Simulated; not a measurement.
# EuS2Rb, a composed functional: a self-consistent calculation at fixed positions

Program: an electronic-structure code (development build), plane waves with its own PAW datasets. The cell is strained, with displaced atoms. It was generated, and needn't be a real material.

## Input

Lengths are in Å, energies in eV and positions fractional. Keys for the starting density, mixing and convergence are left out.

```yaml
crystal:
  lattice:
    - [2.061368, 3.701396, 0.134688]
    - [-2.069857, 3.706297, 0.098841]
    - [-2.000738, 1.486394, 7.583094]
  atoms:
    - { symbol: Eu, position: [0.490336, 0.003961, 0.494873] }
    - { symbol: S, position: [0.269491, 0.490902, 0.713463] }
    - { symbol: S, position: [0.855227, 0.367157, 0.28556] }
    - { symbol: Rb, position: [0.878701, 0.060399, 0.98206] }
kpoints:
  mp_grid: { grid: [5, 5, 3], shift: [0.5, 0.0, 0.5] }
magnetization:
  spin_polarized: false
scf:
  occupations: { method: fermi_dirac, width: 0.0791 }
  lower_state_search: "off"
hamiltonian:
  pseudopotentials: { kind: paw }
  xc: { exchange: { rpw86: 0.87, slater: 0.13 }, correlation: pbe }
basis:
  ecutwfc: 420
```

## Result

- Free energy: -13882.5335 eV per cell, -3470.6334 eV per atom (its zero depends on the PAW datasets)
- Energy extrapolated to zero smearing: -13882.3394 eV per cell
- Valence electrons: 38
- k-points at the start of the run: 38
- Spin: not polarised

Electrons near each atom are the smooth valence density's integral over a sphere (radii in Å: Eu 1.40, S 1.32, Rb 1.40). The spheres may overlap, only waves up to 11 Å⁻¹ are summed, and the values aren't ionic charges.

| Atom | Electrons |
|---|---|
| Eu 1 | 14.63 |
| S 2 | 5.32 |
| S 3 | 5.32 |
| Rb 4 | 7.51 |

Long-wave Fourier components of the smooth valence density, as its integral over the cell times exp(-iG·r), in electrons:

| h k l | d, Å | Re | Im |
|---|---|---|---|
| 0 0 1 | 7.550 | -9.85 | 0.38 |
| 0 0 2 | 3.775 | 9.87 | 1.88 |
| 1 1 0 | 3.613 | -5.41 | 1.58 |
| 1 1 1 | 3.584 | 8.47 | 2.77 |
| 1 0 0 | 3.583 | -5.51 | 2.11 |
| 0 1 1 | 3.575 | -7.07 | -1.90 |
| 0 1 0 | 3.425 | 9.69 | -4.73 |
| 1 0 -1 | 3.387 | 8.42 | 5.74 |
| 1 0 1 | 3.105 | 17.3 | 2.34 |
| 0 1 2 | 3.067 | 19.1 | 2.18 |
| 1 1 -1 | 3.009 | 18.7 | 1.42 |
| 1 1 2 | 2.960 | -4.30 | 1.49 |
| 0 1 -1 | 2.802 | -3.19 | -0.07 |
| 1 0 -2 | 2.757 | -4.88 | 1.57 |

This state isn't known to be the ground state.
